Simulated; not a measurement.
# Rb2F5Ge, a composed functional: a self-consistent calculation at fixed positions

Program: an electronic-structure code (development build), plane waves with its own PAW datasets. The cell is a crystal's, with a point defect. It was generated, and needn't be a real material.

## Input

Lengths are in Å, energies in eV and positions fractional. Keys for the starting density, mixing and convergence are left out.

```yaml
crystal:
  lattice:
    - [5.93314, -0.022686, 0.072985]
    - [-2.986217, 5.014655, -0.08286]
    - [0.060068, -0.044066, 4.869293]
  atoms:
    - { symbol: Rb, position: [0.335349, 0.669426, 0.704734] }
    - { symbol: Rb, position: [0.679173, 0.355172, 0.311237] }
    - { symbol: F, position: [0.138556, 0.846993, 0.206442] }
    - { symbol: F, position: [0.14637, 0.283392, 0.212912] }
    - { symbol: F, position: [0.709094, 0.862152, 0.217419] }
    - { symbol: F, position: [0.848225, 0.154684, 0.79328] }
    - { symbol: F, position: [0.299116, 0.156164, 0.783709] }
    - { symbol: Ge, position: [0.000485, 0.002351, 0.994759] }
kpoints:
  mp_grid: { grid: [4, 4, 4], shift: [0.5, 0.5, 0.5] }
magnetization:
  spin_polarized: false
scf:
  occupations: { method: methfessel_paxton, width: 0.0139 }
  lower_state_search: "off"
hamiltonian:
  pseudopotentials: { kind: paw }
  xc:
    exchange: { pbe: { weight: 1.0, kappa: 1.041, mu: 0.2676 } }
    correlation: { pbe: { weight: 1.0, beta: 0.0772 } }
basis:
  ecutwfc: 420
```

## Result

- Free energy: -14982.0143 eV per cell, -1872.7518 eV per atom (its zero depends on the PAW datasets)
- Energy extrapolated to zero smearing: -14982.0143 eV per cell
- Valence electrons: 67
- k-points at the start of the run: 32
- Spin: not polarised

Electrons near each atom are the smooth valence density's integral over a sphere (radii in Å: Rb 1.40, F 0.96, Ge 1.40). The spheres may overlap, only waves up to 11 Å⁻¹ are summed, and the values aren't ionic charges.

| Atom | Electrons |
|---|---|
| Rb 1 | 7.48 |
| Rb 2 | 7.47 |
| F 3 | 6.74 |
| F 4 | 6.80 |
| F 5 | 6.75 |
| F 6 | 6.73 |
| F 7 | 6.75 |
| Ge 8 | 14.67 |

Long-wave Fourier components of the smooth valence density, as its integral over the cell times exp(-iG·r), in electrons:

| h k l | d, Å | Re | Im |
|---|---|---|---|
| 1 -1 0 | 5.119 | 13.6 | 4.94 |
| 1 0 0 | 5.086 | 13.9 | -4.48 |
| 0 1 0 | 5.003 | 18.5 | -6.41 |
| 0 0 1 | 4.868 | 15.0 | -5.67 |
| 1 -1 1 | 3.582 | 7.63 | -2.39 |
| 1 0 1 | 3.537 | 19.7 | -5.74 |
| 0 1 -1 | 3.521 | 9.88 | -2.81 |
| 1 0 -1 | 3.496 | 8.00 | 2.68 |
| 1 -1 -1 | 3.475 | 18.4 | 5.43 |
| 0 1 1 | 3.457 | 20.0 | 0.30 |
| 2 -1 0 | 2.966 | 2.65 | -1.32 |
| 1 -2 0 | 2.916 | 12.9 | 4.03 |
| 1 1 0 | 2.898 | 13.0 | -2.10 |
| 2 -1 1 | 2.561 | 3.02 | -4.88 |

This state isn't known to be the ground state.
